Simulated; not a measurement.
# S4Li2Nb2, PBE: a self-consistent calculation at fixed positions

Program: an electronic-structure code (development build), plane waves with its own PAW datasets. The cell matches entry 1538423 of the Crystallography Open Database, at 1.040 times its volume per atom.

## Input

Lengths are in Å, energies in eV and positions fractional. Keys for the starting density, mixing and convergence are left out.

```yaml
crystal:
  lattice:
    - [1.687298, 2.922485, 0.0]
    - [-1.687298, 2.922485, 0.0]
    - [0.0, 0.0, 13.068833]
  atoms:
    - { symbol: S, position: [0.3333, 0.3334, 0.128] }
    - { symbol: S, position: [0.6666, 0.6667, 0.628] }
    - { symbol: S, position: [0.3333, 0.3334, 0.372] }
    - { symbol: S, position: [0.6667, 0.6667, 0.872] }
    - { symbol: Li, position: [0.0, 0.0, 0.0] }
    - { symbol: Li, position: [0.0, 0.0, 0.5] }
    - { symbol: Nb, position: [0.0, 0.0, 0.25] }
    - { symbol: Nb, position: [0.0, 0.0, 0.75] }
kpoints:
  mp_grid: { grid: [6, 6, 2], shift: [0.0, 0.0, 0.5] }
magnetization:
  spin_polarized: false
scf:
  occupations: { method: fermi_dirac }
  lower_state_search: "off"
hamiltonian:
  pseudopotentials: { kind: paw }
  xc: pbe
basis:
  ecutwfc: 420
```

## Result

- Free energy: -13132.9037 eV per cell, -1641.6130 eV per atom (its zero depends on the PAW datasets)
- Energy extrapolated to zero smearing: -13132.9026 eV per cell
- Valence electrons: 56
- k-points at the start of the run: 21
- Spin: not polarised

Electrons near each atom are the smooth valence density's integral over a sphere (radii in Å: S 1.32, Li 1.40, Nb 1.40). The spheres may overlap, only waves up to 11 Å⁻¹ are summed, and the values aren't ionic charges.

| Atom | Electrons |
|---|---|
| S 1 | 5.51 |
| S 2 | 5.51 |
| S 3 | 5.51 |
| S 4 | 5.51 |
| Li 5 | 2.81 |
| Li 6 | 2.81 |
| Nb 7 | 11.40 |
| Nb 8 | 11.40 |

Long-wave Fourier components of the smooth valence density, as its integral over the cell times exp(-iG·r), in electrons:

| h k l | d, Å | Re | Im |
|---|---|---|---|
| 0 0 2 | 6.534 | -17.8 | 0.00 |
| 0 0 4 | 3.267 | 6.54 | 0.00 |
| 0 1 0 | 2.922 | 11.7 | 0.00 |
| 1 1 0 | 2.922 | 11.7 | 0.00 |
| 1 0 0 | 2.922 | 11.7 | 0.00 |
| 0 1 1 | 2.852 | -5.97 | 0.00 |
| 0 1 -1 | 2.852 | 5.97 | 0.00 |
| 1 1 1 | 2.852 | 5.97 | 0.00 |
| 1 1 -1 | 2.852 | -5.97 | 0.00 |
| 1 0 1 | 2.852 | -5.97 | 0.00 |
| 1 0 -1 | 2.852 | 5.97 | 0.00 |
| 0 1 2 | 2.668 | -8.06 | 0.00 |
| 0 1 -2 | 2.668 | -8.06 | 0.00 |
| 1 1 2 | 2.668 | -8.06 | 0.00 |

This state isn't known to be the ground state.
